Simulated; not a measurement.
# Pb2F2Br2, r2SCAN: a self-consistent calculation at fixed positions

Program: an electronic-structure code (development build), plane waves with its own PAW datasets. The cell matches entry 1010469 of the Crystallography Open Database, at 1.022 times its volume per atom.

## Input

Lengths are in Å, energies in eV and positions fractional. Keys for the starting density, mixing and convergence are left out.

```yaml
crystal:
  lattice:
    - [4.210092, 0.0, 0.0]
    - [0.0, 4.210092, 0.0]
    - [0.0, 0.0, 7.644641]
  atoms:
    - { symbol: Pb, position: [0.0, 0.5, 0.195] }
    - { symbol: Pb, position: [0.5, 0.0, 0.805] }
    - { symbol: F, position: [0.0, 0.0, 0.0] }
    - { symbol: F, position: [0.5, 0.5, 0.0] }
    - { symbol: Br, position: [0.0, 0.5, 0.65] }
    - { symbol: Br, position: [0.5, 0.0, 0.35] }
kpoints:
  mp_grid: { grid: [4, 4, 3], shift: [0.0, 0.0, 0.5] }
magnetization:
  spin_polarized: false
scf:
  occupations: { method: gaussian, width: 0.1801 }
  lower_state_search: "off"
hamiltonian:
  pseudopotentials: { kind: paw }
  xc: r2scan
basis:
  ecutwfc: 500
```

## Result

- Free energy: -31052.2821 eV per cell, -5175.3804 eV per atom (its zero depends on the PAW datasets)
- Energy extrapolated to zero smearing: -31052.2821 eV per cell
- Valence electrons: 56
- k-points at the start of the run: 12
- Spin: not polarised

Electrons near each atom are the smooth valence density's integral over a sphere (radii in Å: Pb 1.40, F 0.96, Br 1.40). The spheres may overlap, only waves up to 11 Å⁻¹ are summed, and the values aren't ionic charges.

| Atom | Electrons |
|---|---|
| Pb 1 | 11.71 |
| Pb 2 | 11.71 |
| F 3 | 6.70 |
| F 4 | 6.70 |
| Br 5 | 6.10 |
| Br 6 | 6.10 |

Long-wave Fourier components of the smooth valence density, as its integral over the cell times exp(-iG·r), in electrons:

| h k l | d, Å | Re | Im |
|---|---|---|---|
| 0 0 1 | 7.645 | 14.7 | 0.00 |
| 0 0 2 | 3.822 | -4.41 | 0.00 |
| 0 1 1 | 3.688 | 0.00 | 10.3 |
| 0 1 -1 | 3.688 | 0.00 | -10.3 |
| 1 0 1 | 3.688 | 0.00 | -10.3 |
| 1 0 -1 | 3.688 | 0.00 | 10.3 |
| 1 1 0 | 2.977 | -9.44 | 0.00 |
| 1 -1 0 | 2.977 | -9.44 | 0.00 |
| 0 1 2 | 2.830 | 0.00 | 13.8 |
| 0 1 -2 | 2.830 | 0.00 | -13.8 |
| 1 0 2 | 2.830 | 0.00 | -13.8 |
| 1 0 -2 | 2.830 | 0.00 | 13.8 |
| 1 1 1 | 2.774 | 8.81 | 0.00 |
| 1 1 -1 | 2.774 | 8.81 | 0.00 |

This state isn't known to be the ground state.
